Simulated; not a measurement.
# PdI2Cs2Br4, a composed functional: a self-consistent calculation at fixed positions

Program: an electronic-structure code (development build), plane waves with its own PAW datasets. The cell matches entry 1535198 of the Crystallography Open Database, at 0.994 times its volume per atom.

## Input

Lengths are in Å, energies in eV and positions fractional. Keys for the starting density, mixing and convergence are left out.

```yaml
crystal:
  lattice:
    - [-4.236426, 4.236426, 4.533689]
    - [4.236426, -4.236426, 4.533689]
    - [4.236426, 4.236426, -4.533689]
  atoms:
    - { symbol: Pd, position: [0.0, 0.0, 0.0] }
    - { symbol: I, position: [0.34815, 0.34815, 0.0] }
    - { symbol: I, position: [0.65185, 0.65185, 0.0] }
    - { symbol: Cs, position: [0.75, 0.25, 0.5] }
    - { symbol: Cs, position: [0.25, 0.75, 0.5] }
    - { symbol: Br, position: [0.20356, 0.20356, 0.40712] }
    - { symbol: Br, position: [0.20356, 0.79644, 0.0] }
    - { symbol: Br, position: [0.79644, 0.79644, 0.59288] }
    - { symbol: Br, position: [0.79644, 0.20356, 0.0] }
kpoints:
  mp_grid: { grid: [2, 2, 2], shift: [0, 0, 0] }
magnetization:
  spin_polarized: false
scf:
  occupations: { method: fermi_dirac }
hamiltonian:
  pseudopotentials: { kind: paw }
  xc: { exchange: pbe, correlation: pbe, exx: { coeff: 0.265 } }
basis:
  ecutwfc: 420
```

## Result

The hybrid ran on the mesh above. Its free energy and density were then corrected to a 3×3×3 mesh, by adding the change that a PBE run showed between the two meshes.

- Free energy: -44507.9993 eV per cell, -4945.3333 eV per atom (its zero depends on the PAW datasets)
- Valence electrons: 98
- k-points at the start of the run: 4
- Spin: not polarised

Electrons near each atom are the smooth valence density's integral over a sphere (radii in Å: Pd 1.40, I 1.40, Cs 1.40, Br 1.40). The spheres may overlap, only waves up to 11 Å⁻¹ are summed, and the values aren't ionic charges.

| Atom | Electrons |
|---|---|
| Pd 1 | 17.35 |
| I 2 | 15.02 |
| I 3 | 15.02 |
| Cs 4 | 6.69 |
| Cs 5 | 6.69 |
| Br 6 | 6.13 |
| Br 7 | 6.13 |
| Br 8 | 6.13 |
| Br 9 | 6.13 |

Long-wave Fourier components of the smooth valence density, as its integral over the cell times exp(-iG·r), in electrons:

| h k l | d, Å | Re | Im |
|---|---|---|---|
| 0 1 0 | 6.191 | 5.58 | 0.00 |
| 0 1 -1 | 6.191 | 5.58 | 0.00 |
| 1 0 0 | 6.191 | 5.58 | 0.00 |
| 1 0 -1 | 6.191 | 5.58 | 0.00 |
| 0 0 1 | 5.991 | 33.9 | 0.00 |
| 1 -1 0 | 5.991 | 33.9 | 0.00 |
| 1 1 -1 | 4.534 | 14.3 | 0.00 |
| 1 -1 1 | 4.236 | 34.2 | 0.00 |
| 1 -1 -1 | 4.236 | 34.2 | 0.00 |
| 0 2 -1 | 3.615 | 14.8 | 0.00 |
| 1 1 0 | 3.615 | 14.8 | 0.00 |
| 1 1 -2 | 3.615 | 14.8 | 0.00 |
| 2 0 -1 | 3.615 | 14.8 | 0.00 |
| 0 1 1 | 3.496 | -3.83 | 0.00 |

This state isn't known to be the ground state.
